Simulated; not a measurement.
# Ti3O8Ca2, PBEsol: a self-consistent calculation at fixed positions

Program: an electronic-structure code (development build), plane waves with its own PAW datasets. The cell is a known structure type with other elements put in, at an estimated volume. It was generated, and needn't be a real material.

## Input

Lengths are in Å, energies in eV and positions fractional. Keys for the starting density, mixing and convergence are left out.

```yaml
crystal:
  lattice:
    - [0.0, 5.88620811, 0.0]
    - [5.5401376, -2.94310406, 0.0]
    - [1.67839971, 0.0, -4.67986276]
  atoms:
    - { symbol: Ti, position: [0.25914, 0.0, 0.0] }
    - { symbol: Ti, position: [0.74086, 0.0, 0.0] }
    - { symbol: O, position: [0.60385, 0.2077, 0.03742] }
    - { symbol: O, position: [0.39615, 0.7923, 0.96258] }
    - { symbol: Ca, position: [0.72442, 0.44884, 0.33407] }
    - { symbol: Ca, position: [0.27558, 0.55116, 0.66593] }
    - { symbol: Ti, position: [0.0, 0.0, 0.5] }
    - { symbol: O, position: [0.32217, 0.20118, 0.60829] }
    - { symbol: O, position: [0.12099, 0.79882, 0.39171] }
    - { symbol: O, position: [0.67783, 0.79882, 0.39171] }
    - { symbol: O, position: [0.87901, 0.20118, 0.60829] }
    - { symbol: O, position: [0.09726, 0.19452, 0.09798] }
    - { symbol: O, position: [0.90274, 0.80548, 0.90202] }
kpoints:
  mp_grid: { grid: [4, 4, 4], shift: [0.0, 0.5, 0.5] }
magnetization:
  spin_polarized: false
scf:
  occupations: { method: fermi_dirac, width: 0.0222 }
  lower_state_search: "off"
hamiltonian:
  pseudopotentials: { kind: paw }
  xc: pbesol
basis:
  ecutwfc: 420
```

## Result

- Free energy: -15516.9888 eV per cell, -1193.6145 eV per atom (its zero depends on the PAW datasets)
- Energy extrapolated to zero smearing: -15516.9888 eV per cell
- Valence electrons: 104
- k-points at the start of the run: 20
- Spin: not polarised

Electrons near each atom are the smooth valence density's integral over a sphere (radii in Å: Ti 1.40, O 0.95, Ca 1.40). The spheres may overlap, only waves up to 11 Å⁻¹ are summed, and the values aren't ionic charges.

| Atom | Electrons |
|---|---|
| Ti 1 | 12.42 |
| Ti 2 | 12.42 |
| O 3 | 5.75 |
| O 4 | 5.75 |
| Ca 5 | 8.64 |
| Ca 6 | 8.64 |
| Ti 7 | 12.53 |
| O 8 | 5.78 |
| O 9 | 5.78 |
| O 10 | 5.78 |
| O 11 | 5.78 |
| O 12 | 5.77 |
| O 13 | 5.77 |

Long-wave Fourier components of the smooth valence density, as its integral over the cell times exp(-iG·r), in electrons:

| h k l | d, Å | Re | Im |
|---|---|---|---|
| 0 1 0 | 5.215 | 27.7 | 0.00 |
| 1 0 0 | 5.126 | 9.45 | 0.00 |
| 1 -1 0 | 5.126 | 9.45 | 0.00 |
| 0 0 1 | 4.680 | 4.19 | 0.00 |
| 0 1 1 | 4.273 | 17.2 | 0.00 |
| 1 -1 -1 | 3.783 | -0.76 | 0.00 |
| 1 0 1 | 3.783 | -0.76 | 0.00 |
| 1 0 -1 | 3.202 | -20.1 | 0.00 |
| 1 -1 1 | 3.202 | -20.1 | 0.00 |
| 0 1 -1 | 3.014 | 12.3 | 0.00 |
| 1 1 0 | 2.994 | 11.6 | 0.00 |
| 1 -2 0 | 2.994 | 11.6 | 0.00 |
| 2 -1 0 | 2.943 | 5.41 | 0.00 |
| 1 1 1 | 2.939 | -17.9 | 0.00 |

This state isn't known to be the ground state.
